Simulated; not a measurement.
# Au3RbSe2, PBE: a self-consistent calculation at fixed positions

Program: an electronic-structure code (development build), plane waves with its own PAW datasets. The cell is strained, with displaced atoms. It was generated, and needn't be a real material.

## Input

Lengths are in Å, energies in eV and positions fractional. Keys for the starting density, mixing and convergence are left out.

```yaml
crystal:
  lattice:
    - [6.032266, -0.014432, -0.009315]
    - [-3.028632, 5.213018, 0.019205]
    - [-0.007961, 0.014357, 5.166594]
  atoms:
    - { symbol: Au, position: [0.47555, 0.957291, 0.009795] }
    - { symbol: Au, position: [0.99084, 0.474322, 0.997897] }
    - { symbol: Au, position: [0.495026, 0.552289, 0.000617] }
    - { symbol: Rb, position: [0.0409, 0.061024, 0.494057] }
    - { symbol: Se, position: [0.71662, 0.39975, 0.311363] }
    - { symbol: Se, position: [0.306933, 0.665695, 0.682504] }
kpoints:
  mp_grid: { grid: [4, 4, 4], shift: [0.0, 0.5, 0.0] }
magnetization:
  spin_polarized: false
scf:
  occupations: { method: fermi_dirac }
  lower_state_search: "off"
hamiltonian:
  pseudopotentials: { kind: paw }
  xc: pbe
basis:
  ecutwfc: 420
```

## Result

- Free energy: -53653.9863 eV per cell, -8942.3311 eV per atom (its zero depends on the PAW datasets)
- Energy extrapolated to zero smearing: -53653.9863 eV per cell
- Valence electrons: 98
- k-points at the start of the run: 32
- Spin: not polarised

Electrons near each atom are the smooth valence density's integral over a sphere (radii in Å: Au 1.40, Rb 1.40, Se 1.40). The spheres may overlap, only waves up to 11 Å⁻¹ are summed, and the values aren't ionic charges.

| Atom | Electrons |
|---|---|
| Au 1 | 18.01 |
| Au 2 | 18.21 |
| Au 3 | 18.09 |
| Rb 4 | 7.46 |
| Se 5 | 15.33 |
| Se 6 | 15.61 |

Long-wave Fourier components of the smooth valence density, as the integral over the cell of the density times exp(-iG·r), in electrons:

| h k l | d, Å | Re | Im |
|---|---|---|---|
| 1 -1 0 | 5.230 | -24.7 | 8.04 |
| 1 0 0 | 5.209 | -17.2 | -3.10 |
| 0 1 0 | 5.206 | -27.6 | 8.12 |
| 0 0 1 | 5.167 | 30.3 | -1.30 |
| 1 -1 -1 | 3.686 | 4.36 | 9.46 |
| 0 1 1 | 3.677 | -27.8 | 8.56 |
| 1 0 1 | 3.668 | 5.49 | -0.87 |
| 1 0 -1 | 3.668 | -36.9 | 0.49 |
| 1 -1 1 | 3.666 | -33.1 | 5.43 |
| 0 1 -1 | 3.657 | 4.23 | 3.70 |
| 2 -1 0 | 3.016 | 14.2 | -2.83 |
| 1 -2 0 | 3.014 | 15.1 | 2.95 |
| 1 1 0 | 3.002 | 11.2 | -18.7 |
| 2 -2 0 | 2.615 | 22.3 | 0.91 |

This state isn't known to be the ground state.
